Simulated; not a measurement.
# LuZn, HSE06: a self-consistent calculation at fixed positions

Program: an electronic-structure code (development build), plane waves with its own PAW datasets. The cell is a known structure type with other elements put in, at an estimated volume. It was generated, and needn't be a real material.

## Input

Lengths are in Å, energies in eV and positions fractional. Keys for the starting density, mixing and convergence are left out.

```yaml
crystal:
  lattice:
    - [0.0, 2.822657, 2.822657]
    - [2.822657, 0.0, 2.822657]
    - [2.822657, 2.822657, 0.0]
  atoms:
    - { symbol: Lu, position: [0.0, 0.0, 0.0] }
    - { symbol: Zn, position: [0.5, 0.5, 0.5] }
kpoints:
  mp_grid: { grid: [3, 3, 3], shift: [0, 0, 0] }
magnetization:
  spin_polarized: false
scf:
  occupations: { method: cold, width: 0.2616 }
hamiltonian:
  pseudopotentials: { kind: paw }
  xc: hse06
basis:
  ecutwfc: 420
```

## Result

The hybrid ran on the mesh above. Its free energy and density were then corrected to a 6×6×6 mesh, by adding the change that a PBE run showed between the two meshes.

- Free energy: -18051.0741 eV per cell, -9025.5370 eV per atom (its zero depends on the PAW datasets)
- Valence electrons: 37
- k-points at the start of the run: 4
- Spin: not polarised

Electrons near each atom are the smooth valence density's integral over a sphere (radii in Å: Lu 1.40, Zn 1.40). The spheres may overlap, only waves up to 11 Å⁻¹ are summed, and the values aren't ionic charges.

| Atom | Electrons |
|---|---|
| Lu 1 | 22.78 |
| Zn 2 | 11.32 |

Long-wave Fourier components of the smooth valence density, as its integral over the cell times exp(-iG·r), in electrons:

| h k l | d, Å | Re | Im |
|---|---|---|---|
| 0 0 1 | 3.259 | 9.09 | 0.00 |
| 0 1 0 | 3.259 | 9.09 | 0.00 |
| 1 0 0 | 3.259 | 9.09 | 0.00 |
| 1 1 1 | 3.259 | 9.09 | 0.00 |
| 0 1 1 | 2.823 | 24.5 | 0.00 |
| 1 0 1 | 2.823 | 24.5 | 0.00 |
| 1 1 0 | 2.823 | 24.5 | 0.00 |
| 0 1 -1 | 1.996 | 19.0 | 0.00 |
| 1 0 -1 | 1.996 | 19.0 | 0.00 |
| 1 1 2 | 1.996 | 19.0 | 0.00 |
| 1 -1 0 | 1.996 | 19.0 | 0.00 |
| 1 2 1 | 1.996 | 19.0 | 0.00 |
| 2 1 1 | 1.996 | 19.0 | 0.00 |
| 0 1 2 | 1.702 | 4.91 | 0.00 |

This state isn't known to be the ground state.
